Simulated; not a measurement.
# LiZnAs, PBE: a self-consistent calculation at fixed positions

Program: an electronic-structure code (development build), plane waves with its own PAW datasets. The cell is a known structure type with other elements put in, at an estimated volume. It was generated, and needn't be a real material.

## Input

Lengths are in Å, energies in eV and positions fractional. Keys for the starting density, mixing and convergence are left out.

```yaml
crystal:
  lattice:
    - [0.0, 2.932299, 2.932299]
    - [2.932299, 0.0, 2.932299]
    - [2.932299, 2.932299, 0.0]
  atoms:
    - { symbol: Li, position: [0.75, 0.75, 0.75] }
    - { symbol: Zn, position: [0.25, 0.25, 0.25] }
    - { symbol: As, position: [0.0, 0.0, 0.0] }
kpoints:
  mp_grid: { grid: [5, 5, 5], shift: [0.0, 0.0, 0.0] }
magnetization:
  spin_polarized: false
scf:
  occupations: { method: fermi_dirac }
  lower_state_search: "off"
hamiltonian:
  pseudopotentials: { kind: paw }
  xc: pbe
basis:
  ecutwfc: 420
```

## Result

- Free energy: -8381.3691 eV per cell, -2793.7897 eV per atom (its zero depends on the PAW datasets)
- Energy extrapolated to zero smearing: -8381.3688 eV per cell
- Valence electrons: 30
- k-points at the start of the run: 10
- Spin: not polarised

Electrons near each atom are the smooth valence density's integral over a sphere (radii in Å: Li 1.40, Zn 1.40, As 1.40). The spheres may overlap, only waves up to 11 Å⁻¹ are summed, and the values aren't ionic charges.

| Atom | Electrons |
|---|---|
| Li 1 | 3.00 |
| Zn 2 | 11.35 |
| As 3 | 14.37 |

Long-wave Fourier components of the smooth valence density, as its integral over the cell times exp(-iG·r), in electrons:

| h k l | d, Å | Re | Im |
|---|---|---|---|
| 0 0 1 | 3.386 | 10.9 | -6.98 |
| 0 1 0 | 3.386 | 10.9 | -6.98 |
| 1 0 0 | 3.386 | 10.9 | -6.98 |
| 1 1 1 | 3.386 | 10.9 | 6.98 |
| 0 1 1 | 2.932 | -0.18 | 0.00 |
| 1 0 1 | 2.932 | -0.18 | 0.00 |
| 1 1 0 | 2.932 | -0.18 | 0.00 |
| 0 1 -1 | 2.073 | 15.4 | 0.00 |
| 1 0 -1 | 2.073 | 15.4 | 0.00 |
| 1 1 2 | 2.073 | 15.4 | 0.00 |
| 1 -1 0 | 2.073 | 15.4 | 0.00 |
| 1 2 1 | 2.073 | 15.4 | 0.00 |
| 2 1 1 | 2.073 | 15.4 | 0.00 |
| 0 1 2 | 1.768 | 6.17 | 4.33 |

This state isn't known to be the ground state.
